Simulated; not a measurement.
# CH4, PBE: a self-consistent calculation at fixed positions

Program: an electronic-structure code (development build), plane waves with its own PAW datasets. The system is an isolated atom, molecule or cluster in a periodic box.

## Input

Lengths are in Å, energies in eV and positions fractional. Keys for the starting density, mixing and convergence are left out.

```yaml
crystal:
  lattice:
    - [11.898569, 0.0, 0.0]
    - [0.0, 12.072777, 0.0]
    - [0.0, 0.0, 12.101821]
  atoms:
    - { symbol: C, position: [0.491468876, 0.519547317, 0.503813818] }
    - { symbol: H, position: [0.440144398, 0.554078156, 0.567311531] }
    - { symbol: H, position: [0.516889606, 0.433729411, 0.532155274] }
    - { symbol: H, position: [0.559920317, 0.566270589, 0.484576766] }
    - { symbol: H, position: [0.440079683, 0.507690531, 0.432688469] }
kpoints:
  mp_grid: { grid: [1, 1, 1], shift: [0.0, 0.0, 0.0] }
magnetization:
  spin_polarized: false
scf:
  occupations: { method: fixed }
  lower_state_search: "off"
hamiltonian:
  pseudopotentials: { kind: paw }
  xc: pbe
basis:
  ecutwfc: 420
```

## Result

- Free energy: -315.5333 eV per cell, -63.1067 eV per atom (its zero depends on the PAW datasets)
- Valence electrons: 8
- k-points at the start of the run: 1
- Spin: not polarised

Electrons near each atom are the smooth valence density's integral over a sphere (radii in Å: C 1.06, H 0.66). The spheres may overlap, only waves up to 11 Å⁻¹ are summed, and the values aren't ionic charges.

| Atom | Electrons |
|---|---|
| C 1 | 4.69 |
| H 2 | 0.90 |
| H 3 | 0.82 |
| H 4 | 0.97 |
| H 5 | 0.90 |

Long-wave Fourier components of the smooth valence density, as its integral over the cell times exp(-iG·r), in electrons:

| h k l | d, Å | Re | Im |
|---|---|---|---|
| 0 0 1 | 12.102 | -7.57 | 0.20 |
| 0 1 0 | 12.073 | -7.52 | 0.84 |
| 1 0 0 | 11.899 | -7.55 | -0.46 |
| 0 1 1 | 8.547 | 7.11 | -0.96 |
| 0 1 -1 | 8.547 | 7.13 | -0.63 |
| 1 0 1 | 8.485 | 7.17 | 0.20 |
| 1 0 -1 | 8.485 | 7.14 | 0.59 |
| 1 1 0 | 8.475 | 7.16 | -0.32 |
| 1 -1 0 | 8.475 | 7.04 | 1.23 |
| 1 1 1 | 6.942 | -6.77 | 0.55 |
| 1 1 -1 | 6.942 | -6.77 | 0.12 |
| 1 -1 1 | 6.942 | -6.69 | -1.02 |
| 1 -1 -1 | 6.942 | -6.67 | -1.23 |
| 0 0 2 | 6.051 | 6.43 | -0.35 |

This state isn't known to be the ground state.
